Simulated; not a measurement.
# N2CeSr, PBE: a self-consistent calculation at fixed positions

Program: an electronic-structure code (development build), plane waves with its own PAW datasets. The cell matches entry 1532026 of the Crystallography Open Database, at 0.997 times its volume per atom.

## Input

Lengths are in Å, energies in eV and positions fractional. Keys for the starting density, mixing and convergence are left out.

```yaml
crystal:
  lattice:
    - [1.809121, 3.133488, 0.0]
    - [-1.809121, 3.133488, 0.0]
    - [-1.809121, 1.044493, 5.980119]
  atoms:
    - { symbol: "N", position: [0.2361, 0.5278, 0.7083] }
    - { symbol: "N", position: [0.7639, 0.4722, 0.2917] }
    - { symbol: Ce, position: [0.5, 0.0, 0.5] }
    - { symbol: Sr, position: [0.0, 0.0, 0.0] }
kpoints:
  mp_grid: { grid: [6, 6, 3], shift: [0.0, 0.5, 0.0] }
magnetization:
  spin_polarized: false
scf:
  occupations: { method: fermi_dirac }
  lower_state_search: "off"
hamiltonian:
  pseudopotentials: { kind: paw }
  xc: pbe
basis:
  ecutwfc: 420
```

## Result

- Free energy: -10892.4911 eV per cell, -2723.1228 eV per atom (its zero depends on the PAW datasets)
- Energy extrapolated to zero smearing: -10892.4902 eV per cell
- Valence electrons: 32
- k-points at the start of the run: 33
- Spin: not polarised

Electrons near each atom are the smooth valence density's integral over a sphere (radii in Å: N 1.02, Ce 1.40, Sr 1.40). The spheres may overlap, only waves up to 11 Å⁻¹ are summed, and the values aren't ionic charges.

| Atom | Electrons |
|---|---|
| N 1 | 4.77 |
| N 2 | 4.77 |
| Ce 3 | 9.48 |
| Sr 4 | 8.15 |

Long-wave Fourier components of the smooth valence density, as its integral over the cell times exp(-iG·r), in electrons:

| h k l | d, Å | Re | Im |
|---|---|---|---|
| 0 0 1 | 5.980 | -3.74 | 0.00 |
| 0 1 1 | 3.087 | 0.71 | 0.00 |
| 1 0 0 | 3.087 | 0.71 | 0.00 |
| 1 1 0 | 3.087 | 0.71 | 0.00 |
| 0 0 2 | 2.990 | 3.07 | 0.00 |
| 0 1 0 | 2.958 | 2.21 | 0.00 |
| 1 0 -1 | 2.958 | 2.21 | 0.00 |
| 1 1 1 | 2.958 | 2.21 | 0.00 |
| 0 1 2 | 2.569 | 12.9 | 0.00 |
| 1 0 1 | 2.569 | 12.9 | 0.00 |
| 1 1 -1 | 2.569 | 12.9 | 0.00 |
| 0 1 -1 | 2.360 | 2.85 | 0.00 |
| 1 0 -2 | 2.360 | 2.85 | 0.00 |
| 1 1 2 | 2.360 | 2.85 | 0.00 |

This state isn't known to be the ground state.
